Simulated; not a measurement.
# TaO4, PBE: a self-consistent calculation at fixed positions

Program: an electronic-structure code (development build), plane waves with its own PAW datasets. The system is an isolated atom, molecule or cluster in a periodic box.

## Input

Lengths are in Å, energies in eV and positions fractional. Keys for the starting density, mixing and convergence are left out.

```yaml
crystal:
  lattice:
    - [12.243971, 0.0, 0.0]
    - [0.0, 12.243971, 0.0]
    - [0.0, 0.0, 12.243971]
  atoms:
    - { symbol: Ta, position: [0.5, 0.5, 0.5] }
    - { symbol: O, position: [0.603453765, 0.603453765, 0.603453765] }
    - { symbol: O, position: [0.603453765, 0.396546235, 0.396546235] }
    - { symbol: O, position: [0.396546235, 0.603453765, 0.396546235] }
    - { symbol: O, position: [0.396546235, 0.396546235, 0.603453765] }
  symmetry: { detect: false, time_reversal: true }
kpoints:
  mp_grid: { grid: [1, 1, 1], shift: [0.0, 0.0, 0.0] }
magnetization:
  spin_polarized: false
scf:
  occupations: { method: fermi_dirac, width: 0.0703 }
  lower_state_search: "off"
hamiltonian:
  pseudopotentials: { kind: paw }
  xc: pbe
total_charge: 1
basis:
  ecutwfc: 420
```

## Result

- Free energy: -12180.6704 eV per cell, -2436.1341 eV per atom (its zero depends on the PAW datasets)
- Energy extrapolated to zero smearing: -12180.5126 eV per cell
- Valence electrons: 36
- k-points at the start of the run: 1
- Spin: not polarised

Electrons near each atom are the smooth valence density's integral over a sphere (radii in Å: Ta 1.40, O 0.95). The spheres may overlap, only waves up to 11 Å⁻¹ are summed, and the values aren't ionic charges.

| Atom | Electrons |
|---|---|
| Ta 1 | 10.62 |
| O 2 | 5.18 |
| O 3 | 5.18 |
| O 4 | 5.18 |
| O 5 | 5.18 |

Long-wave Fourier components of the smooth valence density, as its integral over the cell times exp(-iG·r), in electrons:

| h k l | d, Å | Re | Im |
|---|---|---|---|
| 0 0 1 | 12.244 | -30.2 | 0.00 |
| 0 1 0 | 12.244 | -30.2 | 0.00 |
| 1 0 0 | 12.244 | -30.2 | 0.00 |
| 0 1 1 | 8.658 | 25.5 | 0.00 |
| 0 1 -1 | 8.658 | 25.5 | 0.00 |
| 1 0 1 | 8.658 | 25.5 | 0.00 |
| 1 0 -1 | 8.658 | 25.5 | 0.00 |
| 1 1 0 | 8.658 | 25.5 | 0.00 |
| 1 -1 0 | 8.658 | 25.5 | 0.00 |
| 1 1 1 | 7.069 | -21.9 | -5.03 |
| 1 1 -1 | 7.069 | -21.9 | 5.03 |
| 1 -1 1 | 7.069 | -21.9 | 5.03 |
| 1 -1 -1 | 7.069 | -21.9 | -5.03 |
| 0 0 2 | 6.122 | 16.0 | 0.00 |

This state isn't known to be the ground state.
